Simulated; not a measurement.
# EuRbS2, r2SCAN: a self-consistent calculation at fixed positions

Program: an electronic-structure code (development build), plane waves with its own PAW datasets. The cell is a known structure type with other elements put in, at an estimated volume. It was generated, and needn't be a real material.

## Input

Lengths are in Å, energies in eV and positions fractional. Keys for the starting density, mixing and convergence are left out.

```yaml
crystal:
  lattice:
    - [3.828077, 0.0, 0.0]
    - [-1.914038, 3.315219, 0.0]
    - [-1.914038, 1.105073, 6.976702]
  atoms:
    - { symbol: Eu, position: [0.5, 0.5, 0.5] }
    - { symbol: Rb, position: [0.0, 0.0, 0.0] }
    - { symbol: S, position: [0.22, 0.78, 0.66] }
    - { symbol: S, position: [0.78, 0.22, 0.34] }
kpoints:
  mp_grid: { grid: [6, 6, 3], shift: [0.5, 0.5, 0.5] }
magnetization:
  spin_polarized: false
scf:
  occupations: { method: gaussian, width: 0.145 }
hamiltonian:
  pseudopotentials: { kind: paw }
  xc: r2scan
basis:
  ecutwfc: 500
```

## Result

- Free energy: -13868.2284 eV per cell, -3467.0571 eV per atom (its zero depends on the PAW datasets)
- Energy extrapolated to zero smearing: -13868.2284 eV per cell
- Valence electrons: 38
- k-points at the start of the run: 54 (the crystal's symmetry wasn't imposed)
- Spin: not polarised

Electrons near each atom are the smooth valence density's integral over a sphere (radii in Å: Eu 1.40, Rb 1.40, S 1.32). The spheres may overlap, only waves up to 11 Å⁻¹ are summed, and the values aren't ionic charges.

| Atom | Electrons |
|---|---|
| Eu 1 | 15.29 |
| Rb 2 | 7.51 |
| S 3 | 5.70 |
| S 4 | 5.70 |

Long-wave Fourier components of the smooth valence density, as its integral over the cell times exp(-iG·r), in electrons:

| h k l | d, Å | Re | Im |
|---|---|---|---|
| 0 0 1 | 6.977 | -13.1 | 0.00 |
| 0 0 2 | 3.488 | 12.8 | 0.00 |
| 0 1 0 | 3.274 | -4.51 | 0.00 |
| 1 0 0 | 3.274 | -4.51 | 0.00 |
| 1 -1 -1 | 3.274 | -4.51 | 0.00 |
| 0 1 1 | 3.160 | 9.00 | 0.00 |
| 1 0 -1 | 3.160 | 9.00 | 0.00 |
| 1 -1 0 | 3.160 | 9.00 | 0.00 |
| 0 1 -1 | 2.800 | 16.4 | 0.00 |
| 1 0 1 | 2.800 | 16.4 | 0.00 |
| 1 -1 -2 | 2.800 | 16.4 | 0.00 |
| 0 1 2 | 2.599 | -1.70 | 0.00 |
| 1 0 -2 | 2.599 | -1.70 | 0.00 |
| 1 -1 1 | 2.599 | -1.70 | 0.00 |

This state isn't known to be the ground state.
